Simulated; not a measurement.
# Ge8Pt4Au4, r2SCAN: a self-consistent calculation at fixed positions

Program: an electronic-structure code (development build), plane waves with its own PAW datasets. The cell is a known structure type with other elements put in, at an estimated volume. It was generated, and needn't be a real material.

## Input

Lengths are in Å, energies in eV and positions fractional. Keys for the starting density, mixing and convergence are left out.

```yaml
crystal:
  lattice:
    - [0.0, 8.42332, 0.0]
    - [4.15455, 0.0, 0.0]
    - [2.077275, 4.21166, -7.827048]
  atoms:
    - { symbol: Ge, position: [0.42482, 0.42482, 0.15036] }
    - { symbol: Ge, position: [0.57518, 0.57518, 0.84964] }
    - { symbol: Pt, position: [0.60165, 0.35253, 0.29494] }
    - { symbol: Pt, position: [0.10341, 0.35253, 0.29494] }
    - { symbol: Pt, position: [0.39835, 0.64747, 0.70506] }
    - { symbol: Pt, position: [0.89659, 0.64747, 0.70506] }
    - { symbol: Au, position: [0.20244, 0.20244, 0.59512] }
    - { symbol: Au, position: [0.79756, 0.79756, 0.40488] }
    - { symbol: Ge, position: [0.07463, 0.57463, 0.85074] }
    - { symbol: Ge, position: [0.92537, 0.42537, 0.14926] }
    - { symbol: Au, position: [0.23683, 0.0, 0.0] }
    - { symbol: Au, position: [0.76317, 0.0, 0.0] }
    - { symbol: Ge, position: [0.5486, 0.19925, 0.6015] }
    - { symbol: Ge, position: [0.8499, 0.19925, 0.6015] }
    - { symbol: Ge, position: [0.4514, 0.80075, 0.3985] }
    - { symbol: Ge, position: [0.1501, 0.80075, 0.3985] }
kpoints:
  mp_grid: { grid: [3, 5, 3], shift: [0.0, 0.5, 0.0] }
magnetization:
  spin_polarized: false
scf:
  occupations: { method: fermi_dirac }
  lower_state_search: "off"
hamiltonian:
  pseudopotentials: { kind: paw }
  xc: r2scan
basis:
  ecutwfc: 500
```

## Result

- Free energy: -137221.6586 eV per cell, -8576.3537 eV per atom (its zero depends on the PAW datasets)
- Energy extrapolated to zero smearing: -137221.5557 eV per cell
- Valence electrons: 260
- k-points at the start of the run: 16
- Spin: not polarised

Electrons near each atom are the smooth valence density's integral over a sphere (radii in Å: Ge 1.40, Pt 1.40, Au 1.40). The spheres may overlap, only waves up to 11 Å⁻¹ are summed, and the values aren't ionic charges.

| Atom | Electrons |
|---|---|
| Ge 1 | 13.25 |
| Ge 2 | 13.25 |
| Pt 3 | 17.43 |
| Pt 4 | 17.43 |
| Pt 5 | 17.43 |
| Pt 6 | 17.43 |
| Au 7 | 17.82 |
| Au 8 | 17.82 |
| Ge 9 | 13.23 |
| Ge 10 | 13.23 |
| Au 11 | 17.73 |
| Au 12 | 17.73 |
| Ge 13 | 13.39 |
| Ge 14 | 13.39 |
| Ge 15 | 13.39 |
| Ge 16 | 13.39 |

Long-wave Fourier components of the smooth valence density, as its integral over the cell times exp(-iG·r), in electrons:

| h k l | d, Å | Re | Im |
|---|---|---|---|
| 0 0 1 | 7.827 | -23.5 | 0.00 |
| 1 0 0 | 7.418 | 3.46 | 0.00 |
| 1 0 1 | 7.418 | 3.46 | 0.00 |
| 1 0 2 | 4.436 | 1.53 | 0.00 |
| 1 0 -1 | 4.436 | 1.53 | 0.00 |
| 2 0 1 | 4.212 | -23.8 | 0.00 |
| 0 1 0 | 4.016 | -20.7 | 0.00 |
| 0 1 1 | 4.016 | -20.7 | 0.00 |
| 0 0 2 | 3.913 | -6.55 | 0.00 |
| 1 1 1 | 3.726 | 4.93 | 0.00 |
| 1 -1 0 | 3.726 | 4.93 | 0.00 |
| 2 0 0 | 3.709 | 0.63 | 0.00 |
| 2 0 2 | 3.709 | 0.63 | 0.00 |
| 0 1 2 | 3.250 | 9.82 | 0.00 |

This state isn't known to be the ground state.
